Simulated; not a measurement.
# Ge5As5, a composed functional: a self-consistent calculation at fixed positions

Program: an electronic-structure code (development build), plane waves with its own PAW datasets. The cell is a slab in vacuum. It was generated, and needn't be a real material.

## Input

Lengths are in Å, energies in eV and positions fractional. Keys for the starting density, mixing and convergence are left out.

```yaml
crystal:
  lattice:
    - [4.017118, 0.0, 0.0]
    - [2.034445, 3.489913, 0.0]
    - [0.0, 0.0, 31.6465823]
  atoms:
    - { symbol: Ge, position: [0.19327, 0.278772, 0.31972823] }
    - { symbol: Ge, position: [0.520331, 0.59766, 0.41914132] }
    - { symbol: Ge, position: [0.843033, 0.947522, 0.5245186] }
    - { symbol: Ge, position: [0.110075, 0.262361, 0.6273417] }
    - { symbol: Ge, position: [0.436581, 0.552173, 0.7314086] }
    - { symbol: As, position: [0.559356, 0.618968, 0.26859141] }
    - { symbol: As, position: [0.853135, 0.933228, 0.36908095] }
    - { symbol: As, position: [0.186851, 0.27786, 0.47141869] }
    - { symbol: As, position: [0.468709, 0.592468, 0.5771831] }
    - { symbol: As, position: [0.787507, 0.922112, 0.68024847] }
kpoints:
  mp_grid: { grid: [5, 5, 1], shift: [0.0, 0.0, 0.0] }
magnetization:
  spin_polarized: false
scf:
  occupations: { method: fermi_dirac }
  lower_state_search: "off"
hamiltonian:
  pseudopotentials: { kind: paw }
  xc: { exchange: { b88: 0.63, slater: 0.37 }, correlation: lyp }
efield:
  axis: 3
  dipole_correction: true
basis:
  ecutwfc: 420
```

## Result

- Free energy: -45384.0225 eV per cell, -4538.4023 eV per atom (its zero depends on the PAW datasets)
- Energy extrapolated to zero smearing: -45383.9127 eV per cell
- Valence electrons: 145
- k-points at the start of the run: 13
- Spin: not polarised

Electrons near each atom are the smooth valence density's integral over a sphere (radii in Å: Ge 1.40, As 1.40). The spheres may overlap, only waves up to 11 Å⁻¹ are summed, and the values aren't ionic charges.

| Atom | Electrons |
|---|---|
| Ge 1 | 12.62 |
| Ge 2 | 12.58 |
| Ge 3 | 12.55 |
| Ge 4 | 12.56 |
| Ge 5 | 12.44 |
| As 6 | 13.62 |
| As 7 | 13.82 |
| As 8 | 13.77 |
| As 9 | 13.86 |
| As 10 | 13.85 |

Long-wave Fourier components of the smooth valence density, as its integral over the cell times exp(-iG·r), in electrons:

| h k l | d, Å | Re | Im |
|---|---|---|---|
| 0 0 1 | 31.647 | -89.4 | -1.38 |
| 0 0 2 | 15.823 | -4.96 | 0.94 |
| 0 0 3 | 10.549 | 31.0 | 0.24 |
| 0 0 4 | 7.912 | 2.69 | -0.47 |
| 0 0 5 | 6.329 | -16.7 | 0.28 |
| 0 0 6 | 5.274 | -4.53 | -0.55 |
| 0 0 7 | 4.521 | 12.8 | 0.18 |
| 0 0 8 | 3.956 | 4.09 | 1.66 |
| 0 0 9 | 3.516 | -10.5 | -3.06 |
| 1 1 0 | 3.493 | 7.15 | -0.56 |
| 0 1 0 | 3.490 | -10.6 | 4.42 |
| 1 1 1 | 3.472 | -12.7 | 6.14 |
| 1 1 -1 | 3.472 | 11.4 | -11.2 |
| 1 0 0 | 3.470 | -10.0 | 0.75 |

This state isn't known to be the ground state.
